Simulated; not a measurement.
# P4Mo4La2, PBE: a self-consistent calculation at fixed positions

Program: an electronic-structure code (development build), plane waves with its own PAW datasets. The cell is a known structure type with other elements put in, then strained and with its atoms displaced. It was generated, and needn't be a real material.

## Input

Lengths are in Å, energies in eV and positions fractional. Keys for the starting density, mixing and convergence are left out.

```yaml
crystal:
  lattice:
    - [0.043881, 4.275272, 0.025826]
    - [4.330261, 0.044841, 0.006219]
    - [2.171628, 2.09452, -10.518855]
  atoms:
    - { symbol: P, position: [0.63257, 0.353934, 0.284071] }
    - { symbol: P, position: [0.392681, 0.663295, 0.716176] }
    - { symbol: Mo, position: [0.94613, 0.714011, 0.575637] }
    - { symbol: Mo, position: [0.048224, 0.259689, 0.419862] }
    - { symbol: Mo, position: [0.484927, 0.23651, 0.580723] }
    - { symbol: Mo, position: [0.523091, 0.778647, 0.437233] }
    - { symbol: La, position: [0.191246, 0.903831, 0.160818] }
    - { symbol: La, position: [0.881362, 0.091922, 0.822231] }
    - { symbol: P, position: [0.706533, 0.499213, 0.060754] }
    - { symbol: P, position: [0.291409, 0.52533, 0.931233] }
kpoints:
  mp_grid: { grid: [4, 4, 2], shift: [0.5, 0.5, 0.5] }
magnetization:
  spin_polarized: false
scf:
  occupations: { method: gaussian, width: 0.1668 }
  lower_state_search: "off"
hamiltonian:
  pseudopotentials: { kind: paw }
  xc: pbe
basis:
  ecutwfc: 420
```

## Result

- Free energy: -35351.9958 eV per cell, -3535.1996 eV per atom (its zero depends on the PAW datasets)
- Energy extrapolated to zero smearing: -35351.9409 eV per cell
- Valence electrons: 98
- k-points at the start of the run: 16
- Spin: not polarised

Electrons near each atom are the smooth valence density's integral over a sphere (radii in Å: P 1.39, Mo 1.40, La 1.40). The spheres may overlap, only waves up to 11 Å⁻¹ are summed, and the values aren't ionic charges.

| Atom | Electrons |
|---|---|
| P 1 | 4.72 |
| P 2 | 4.88 |
| Mo 3 | 12.89 |
| Mo 4 | 12.76 |
| Mo 5 | 12.85 |
| Mo 6 | 12.87 |
| La 7 | 8.19 |
| La 8 | 8.23 |
| P 9 | 4.56 |
| P 10 | 4.60 |

Long-wave Fourier components of the smooth valence density, as its integral over the cell times exp(-iG·r), in electrons:

| h k l | d, Å | Re | Im |
|---|---|---|---|
| 0 0 1 | 10.534 | -31.1 | 1.76 |
| 0 0 2 | 5.267 | 17.2 | -1.84 |
| 0 1 0 | 4.243 | 0.95 | 0.42 |
| 0 1 1 | 4.239 | 0.92 | -0.03 |
| 1 0 0 | 4.199 | 0.15 | -0.42 |
| 1 0 1 | 4.179 | -0.77 | -1.58 |
| 0 1 -1 | 3.690 | -0.03 | 0.88 |
| 0 1 2 | 3.681 | 1.78 | 3.55 |
| 1 0 -1 | 3.671 | 7.28 | -2.32 |
| 1 0 2 | 3.632 | -4.35 | 3.82 |
| 0 0 3 | 3.511 | -11.3 | -0.92 |
| 1 1 1 | 3.074 | -2.70 | 0.19 |
| 0 1 -2 | 3.024 | -9.55 | 1.06 |
| 1 0 -2 | 3.019 | -0.69 | -1.98 |

This state isn't known to be the ground state.
